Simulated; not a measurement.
# Cl2Gd2C, HSE06: a self-consistent calculation at fixed positions

Program: an electronic-structure code (development build), plane waves with its own PAW datasets. The cell is strained, with displaced atoms. It was generated, and needn't be a real material.

## Input

Lengths are in Å, energies in eV and positions fractional. Keys for the starting density, mixing and convergence are left out.

```yaml
crystal:
  lattice:
    - [1.81091, 3.054873, -0.019699]
    - [-1.991199, 3.158963, -0.083986]
    - [0.16159, -0.15047, 9.504059]
  atoms:
    - { symbol: Cl, position: [0.378302, 0.286044, 0.832154] }
    - { symbol: Cl, position: [0.643693, 0.667302, 0.181872] }
    - { symbol: Gd, position: [0.366738, 0.332015, 0.356188], spin: 7.0 }
    - { symbol: Gd, position: [0.65407, 0.719785, 0.656835], spin: 7.0 }
    - { symbol: C, position: [0.968757, 0.031512, 0.498651] }
kpoints:
  mp_grid: { grid: [3, 3, 1], shift: [0, 0, 0] }
magnetization:
  spin_polarized: true
scf:
  occupations: { method: fermi_dirac, width: 0.0589 }
hamiltonian:
  pseudopotentials: { kind: paw }
  xc: hse06
basis:
  ecutwfc: 420
```

## Result

The hybrid ran on the mesh above. Its free energy and density were then corrected to a 6×5×2 mesh, by adding the change that a PBE run showed between the two meshes.

- Free energy: -21088.2241 eV per cell, -4217.6448 eV per atom (its zero depends on the PAW datasets)
- Valence electrons: 54
- k-points at the start of the run: 5
- Spin: collinear
- Total spin moment of the cell: about 14.0 μB

Electrons near each atom are the smooth valence density's integral over a sphere (radii in Å: Cl 1.28, Gd 1.40, C 1.06). The spheres may overlap, only waves up to 11 Å⁻¹ are summed, and the values aren't ionic charges. The spin moments are the program's own, from other spheres that don't overlap.

| Atom | Electrons | Spin moment, μB |
|---|---|---|
| Cl 1 | 6.35 | -0.01 |
| Cl 2 | 6.34 | -0.01 |
| Gd 3 | 15.80 | 6.90 |
| Gd 4 | 15.77 | 6.94 |
| C 5 | 3.67 | -0.17 |

Long-wave Fourier components of the smooth valence density, as its integral over the cell times exp(-iG·r), in electrons:

| h k l | d, Å | Re | Im |
|---|---|---|---|
| 0 0 1 | 9.496 | -17.6 | 0.48 |
| 0 0 2 | 4.748 | -11.3 | 1.31 |
| 0 1 0 | 3.321 | -7.81 | 0.26 |
| 0 1 -1 | 3.180 | 10.7 | -3.48 |
| 0 0 3 | 3.166 | 10.5 | -1.62 |
| 1 0 0 | 3.161 | -15.9 | 1.78 |
| 1 1 0 | 3.102 | -11.6 | 2.29 |
| 0 1 1 | 3.092 | -9.28 | 3.47 |
| 1 0 1 | 3.009 | -5.60 | -0.25 |
| 1 0 -1 | 2.989 | 11.5 | -0.81 |
| 1 1 -1 | 2.976 | -6.12 | 1.99 |
| 1 1 1 | 2.922 | 10.4 | -5.68 |
| 0 1 -2 | 2.781 | -16.2 | -0.02 |
| 0 1 2 | 2.666 | 25.9 | -4.56 |

This state isn't known to be the ground state.
